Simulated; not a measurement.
# La2As4Cu2, PBE: a self-consistent calculation at fixed positions

Program: an electronic-structure code (development build), plane waves with its own PAW datasets. The cell is a known structure type with other elements put in, then strained and with its atoms displaced. It was generated, and needn't be a real material.

## Input

Lengths are in Å, energies in eV and positions fractional. Keys for the starting density, mixing and convergence are left out.

```yaml
crystal:
  lattice:
    - [4.03277, -0.062637, 0.046181]
    - [-0.062637, 4.022824, -0.023447]
    - [0.117081, -0.059444, 9.710897]
  atoms:
    - { symbol: La, position: [0.29516, 0.199727, 0.237808] }
    - { symbol: La, position: [0.744972, 0.750605, 0.750402] }
    - { symbol: As, position: [0.705711, 0.210662, 0.997657] }
    - { symbol: As, position: [0.303433, 0.754178, 0.988646] }
    - { symbol: As, position: [0.77012, 0.719993, 0.340241] }
    - { symbol: As, position: [0.297478, 0.229326, 0.661332] }
    - { symbol: Cu, position: [0.697053, 0.211336, 0.489914] }
    - { symbol: Cu, position: [0.260683, 0.750365, 0.525366] }
kpoints:
  mp_grid: { grid: [5, 5, 2], shift: [0.5, 0.5, 0.0] }
magnetization:
  spin_polarized: false
scf:
  occupations: { method: fermi_dirac }
  lower_state_search: "off"
hamiltonian:
  pseudopotentials: { kind: paw }
  xc: pbe
basis:
  ecutwfc: 420
```

## Result

- Free energy: -45180.7008 eV per cell, -5647.5876 eV per atom (its zero depends on the PAW datasets)
- Energy extrapolated to zero smearing: -45180.6703 eV per cell
- Valence electrons: 120
- k-points at the start of the run: 26
- Spin: not polarised

Electrons near each atom are the smooth valence density's integral over a sphere (radii in Å: La 1.40, As 1.40, Cu 1.40). The spheres may overlap, only waves up to 11 Å⁻¹ are summed, and the values aren't ionic charges.

| Atom | Electrons |
|---|---|
| La 1 | 8.31 |
| La 2 | 8.38 |
| As 3 | 14.14 |
| As 4 | 14.13 |
| As 5 | 14.25 |
| As 6 | 14.42 |
| Cu 7 | 18.77 |
| Cu 8 | 18.72 |

Long-wave Fourier components of the smooth valence density, as the integral over the cell of the density times exp(-iG·r), in electrons:

| h k l | d, Å | Re | Im |
|---|---|---|---|
| 0 0 1 | 9.708 | -22.5 | 3.10 |
| 0 0 2 | 4.854 | 32.8 | -1.97 |
| 1 0 0 | 4.030 | -17.5 | 0.04 |
| 0 1 0 | 4.021 | 8.38 | 1.05 |
| 1 0 1 | 3.753 | 12.3 | -2.69 |
| 0 1 -1 | 3.730 | -4.49 | -1.62 |
| 0 1 1 | 3.700 | 4.02 | 0.81 |
| 1 0 -1 | 3.692 | -11.9 | 3.06 |
| 0 0 3 | 3.236 | 12.5 | 6.33 |
| 1 0 2 | 3.137 | -34.1 | 3.16 |
| 0 1 -2 | 3.114 | 19.0 | 2.57 |
| 0 1 2 | 3.079 | -8.34 | -2.62 |
| 1 0 -2 | 3.066 | 14.1 | -3.28 |
| 1 -1 0 | 2.892 | -22.6 | -6.83 |

This state isn't known to be the ground state.
